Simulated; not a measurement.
# Rh6CaAs4, LDA: a self-consistent calculation at fixed positions

Program: an electronic-structure code (development build), plane waves with its own PAW datasets. The cell is a slab in vacuum. It was generated, and needn't be a real material.

## Input

Lengths are in Å, energies in eV and positions fractional. Keys for the starting density, mixing and convergence are left out.

```yaml
crystal:
  lattice:
    - [8.024222, 0.0, 0.0]
    - [3.008448, -6.491459, 0.0]
    - [0.0, 0.0, 19.94395836]
  atoms:
    - { symbol: Rh, position: [0.661895, 0.379614, 0.54009052] }
    - { symbol: Rh, position: [0.091404, 0.449039, 0.45398053] }
    - { symbol: Rh, position: [0.690315, 0.970039, 0.54194332] }
    - { symbol: Ca, position: [0.056784, 0.947271, 0.4409263] }
    - { symbol: As, position: [0.336529, 0.095682, 0.50046622] }
    - { symbol: As, position: [0.68982, 0.171654, 0.42619423] }
    - { symbol: As, position: [0.284428, 0.584715, 0.5056946] }
    - { symbol: As, position: [0.787769, 0.568608, 0.49910632] }
    - { symbol: Rh, position: [0.035202, 0.698483, 0.56256308] }
    - { symbol: Rh, position: [0.445303, 0.737324, 0.46606746] }
    - { symbol: Rh, position: [0.082859, 0.24935, 0.57380577] }
kpoints:
  mp_grid: { grid: [3, 3, 1], shift: [0.0, 0.5, 0.0] }
magnetization:
  spin_polarized: false
scf:
  occupations: { method: fermi_dirac }
  lower_state_search: "off"
hamiltonian:
  pseudopotentials: { kind: paw }
  xc: lda
efield:
  axis: 3
  dipole_correction: true
basis:
  ecutwfc: 420
```

## Result

- Free energy: -58528.6465 eV per cell, -5320.7860 eV per atom (its zero depends on the PAW datasets)
- Energy extrapolated to zero smearing: -58528.4137 eV per cell
- Valence electrons: 172
- k-points at the start of the run: 5
- Spin: not polarised

Electrons near each atom are the smooth valence density's integral over a sphere (radii in Å: Rh 1.40, Ca 1.40, As 1.40). The spheres may overlap, only waves up to 11 Å⁻¹ are summed, and the values aren't ionic charges.

| Atom | Electrons |
|---|---|
| Rh 1 | 16.22 |
| Rh 2 | 16.25 |
| Rh 3 | 15.94 |
| Ca 4 | 8.52 |
| As 5 | 14.10 |
| As 6 | 13.78 |
| As 7 | 14.84 |
| As 8 | 14.40 |
| Rh 9 | 16.30 |
| Rh 10 | 16.43 |
| Rh 11 | 15.96 |

Long-wave Fourier components of the smooth valence density, as its integral over the cell times exp(-iG·r), in electrons:

| h k l | d, Å | Re | Im |
|---|---|---|---|
| 0 0 1 | 19.944 | -162 | 4.51 |
| 0 0 2 | 9.972 | 136 | -8.10 |
| 1 0 0 | 7.280 | 9.26 | 0.81 |
| 1 0 1 | 6.839 | -7.39 | 6.65 |
| 1 0 -1 | 6.839 | -6.38 | -7.20 |
| 0 0 3 | 6.648 | -100 | 10.1 |
| 0 1 0 | 6.492 | -15.1 | -2.37 |
| 1 1 0 | 6.350 | -5.32 | 4.68 |
| 0 1 1 | 6.173 | 15.7 | -1.59 |
| 0 1 -1 | 6.173 | 14.9 | 2.97 |
| 1 1 1 | 6.050 | 5.61 | -9.61 |
| 1 1 -1 | 6.050 | 5.51 | 2.37 |
| 1 0 2 | 5.880 | 2.62 | -12.8 |
| 1 0 -2 | 5.880 | -1.71 | 10.5 |

This state isn't known to be the ground state.
